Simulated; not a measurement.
# OC3SiH4Cl, PBE: a self-consistent calculation at fixed positions

Program: an electronic-structure code (development build), plane waves with its own PAW datasets. The system is an isolated atom, molecule or cluster in a periodic box.

## Input

Lengths are in Å, energies in eV and positions fractional. Keys for the starting density, mixing and convergence are left out.

```yaml
crystal:
  lattice:
    - [12.823422, 0.0, 0.0]
    - [0.0, 12.189593, 0.0]
    - [0.0, 0.0, 14.063115]
  atoms:
    - { symbol: O, position: [0.366495909, 0.495473653, 0.319545535], spin: 0.0 }
    - { symbol: C, position: [0.441839435, 0.470423293, 0.376494813], spin: 0.0 }
    - { symbol: Si, position: [0.539023978, 0.437588086, 0.4462387], spin: 0.0 }
    - { symbol: C, position: [0.520560479, 0.448484192, 0.583599656], spin: 0.0 }
    - { symbol: C, position: [0.414251661, 0.487834257, 0.605205504], spin: 1.0 }
    - { symbol: H, position: [0.633504091, 0.388894049, 0.40658308], spin: 0.0 }
    - { symbol: H, position: [0.533360725, 0.369816908, 0.609876965], spin: 0.0 }
    - { symbol: H, position: [0.586620088, 0.507349104, 0.603204225], spin: 0.0 }
    - { symbol: H, position: [0.412509758, 0.492971968, 0.680454465], spin: 0.0 }
    - { symbol: Cl, position: [0.398378755, 0.630183092, 0.563389978], spin: 0.0 }
kpoints:
  mp_grid: { grid: [1, 1, 1], shift: [0.0, 0.0, 0.0] }
magnetization:
  spin_polarized: true
scf:
  occupations: { method: fermi_dirac }
hamiltonian:
  pseudopotentials: { kind: paw }
  xc: pbe
basis:
  ecutwfc: 420
```

## Result

- Free energy: -3093.4897 eV per cell, -309.3490 eV per atom (its zero depends on the PAW datasets)
- Energy extrapolated to zero smearing: -3093.4722 eV per cell
- Valence electrons: 33
- k-points at the start of the run: 1
- Spin: collinear
- Total spin moment of the cell: about 1.0 μB

Electrons near each atom are the smooth valence density's integral over a sphere (radii in Å: O 0.95, C 1.06, Si 1.40, H 0.66, Cl 1.28). The spheres may overlap, only waves up to 11 Å⁻¹ are summed, and the values aren't ionic charges. The spin moments are the program's own, from other spheres that don't overlap.

| Atom | Electrons | Spin moment, μB |
|---|---|---|
| O 1 | 5.71 | 0.00 |
| C 2 | 4.43 | 0.00 |
| Si 3 | 4.32 | 0.00 |
| C 4 | 4.54 | 0.00 |
| C 5 | 4.14 | 0.15 |
| H 6 | 0.70 | 0.00 |
| H 7 | 0.93 | 0.00 |
| H 8 | 0.80 | 0.02 |
| H 9 | 0.91 | 0.01 |
| Cl 10 | 6.25 | 0.06 |

Long-wave Fourier components of the smooth valence density, as its integral over the cell times exp(-iG·r), in electrons:

| h k l | d, Å | Re | Im |
|---|---|---|---|
| 0 0 1 | 14.063 | -24.3 | -0.99 |
| 1 0 0 | 12.823 | -26.9 | -9.65 |
| 0 1 0 | 12.190 | -28.5 | -0.12 |
| 1 0 1 | 9.476 | 18.4 | 5.73 |
| 1 0 -1 | 9.476 | 21.9 | 6.00 |
| 0 1 1 | 9.211 | 18.4 | 1.46 |
| 0 1 -1 | 9.211 | 22.5 | -2.13 |
| 1 1 0 | 8.835 | 26.6 | 9.06 |
| 1 -1 0 | 8.835 | 20.0 | 7.74 |
| 1 1 1 | 7.481 | -16.4 | -4.51 |
| 1 1 -1 | 7.481 | -23.8 | -5.53 |
| 1 -1 1 | 7.481 | -13.2 | -6.19 |
| 1 -1 -1 | 7.481 | -14.9 | -3.00 |
| 0 0 2 | 7.032 | 6.01 | -2.65 |

This state isn't known to be the ground state.
